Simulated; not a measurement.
# Au2Zn4Cu2, a composed functional: a self-consistent calculation at fixed positions

Program: an electronic-structure code (development build), plane waves with its own PAW datasets. The cell is a slab in vacuum. It was generated, and needn't be a real material.

## Input

Lengths are in Å, energies in eV and positions fractional. Keys for the starting density, mixing and convergence are left out.

```yaml
crystal:
  lattice:
    - [4.569159, 0.0, 0.0]
    - [2.112704, -3.713149, 0.0]
    - [0.0, 0.0, 14.569429]
  atoms:
    - { symbol: Au, position: [0.293179, 0.322561, 0.209559] }
    - { symbol: Au, position: [0.706558, 0.626163, 0.449429] }
    - { symbol: Zn, position: [0.283653, 0.287996, 0.025442] }
    - { symbol: Zn, position: [0.616229, 0.660891, 0.267832] }
    - { symbol: Zn, position: [0.938125, 0.973723, 0.146587] }
    - { symbol: Zn, position: [0.3094, 0.260448, 0.396934] }
    - { symbol: Cu, position: [0.614288, 0.638916, 0.081967], spin: 1.0 }
    - { symbol: Cu, position: [0.015278, 0.926001, 0.321514], spin: 1.0 }
kpoints:
  mp_grid: { grid: [5, 5, 1], shift: [0.5, 0.5, 0.0] }
magnetization:
  spin_polarized: true
scf:
  occupations: { method: fermi_dirac }
hamiltonian:
  pseudopotentials: { kind: paw }
  xc: { exchange: r2scan, correlation: pbe }
basis:
  ecutwfc: 500
```

## Result

- Free energy: -52882.1879 eV per cell, -6610.2735 eV per atom (its zero depends on the PAW datasets)
- Energy extrapolated to zero smearing: -52882.1361 eV per cell
- Valence electrons: 124
- k-points at the start of the run: 13
- Spin: collinear, with every site's spin moment under 0.01 μB

Electrons near each atom are the smooth valence density's integral over a sphere (radii in Å: Au 1.40, Zn 1.40, Cu 1.40). The spheres may overlap, only waves up to 11 Å⁻¹ are summed, and the values aren't ionic charges.

| Atom | Electrons |
|---|---|
| Au 1 | 17.98 |
| Au 2 | 17.81 |
| Zn 3 | 10.98 |
| Zn 4 | 11.31 |
| Zn 5 | 11.26 |
| Zn 6 | 11.25 |
| Cu 7 | 18.33 |
| Cu 8 | 18.42 |

Long-wave Fourier components of the smooth valence density, as its integral over the cell times exp(-iG·r), in electrons:

| h k l | d, Å | Re | Im |
|---|---|---|---|
| 0 0 1 | 14.569 | 3.22 | -79.9 |
| 0 0 2 | 7.285 | -3.36 | -0.54 |
| 0 0 3 | 4.856 | 3.84 | -23.1 |
| 1 0 0 | 3.971 | -7.48 | 0.86 |
| 1 0 1 | 3.832 | -10.6 | -8.06 |
| 1 0 -1 | 3.832 | -5.20 | -5.74 |
| 1 1 0 | 3.811 | -13.3 | -9.28 |
| 0 1 0 | 3.713 | -10.1 | 7.85 |
| 1 1 1 | 3.687 | 0.92 | 2.72 |
| 1 1 -1 | 3.687 | 0.43 | 1.50 |
| 0 0 4 | 3.642 | 0.17 | -4.61 |
| 0 1 1 | 3.598 | 2.57 | -6.77 |
| 0 1 -1 | 3.598 | -8.52 | -5.55 |
| 1 0 2 | 3.487 | -10.3 | 19.5 |

This state isn't known to be the ground state.
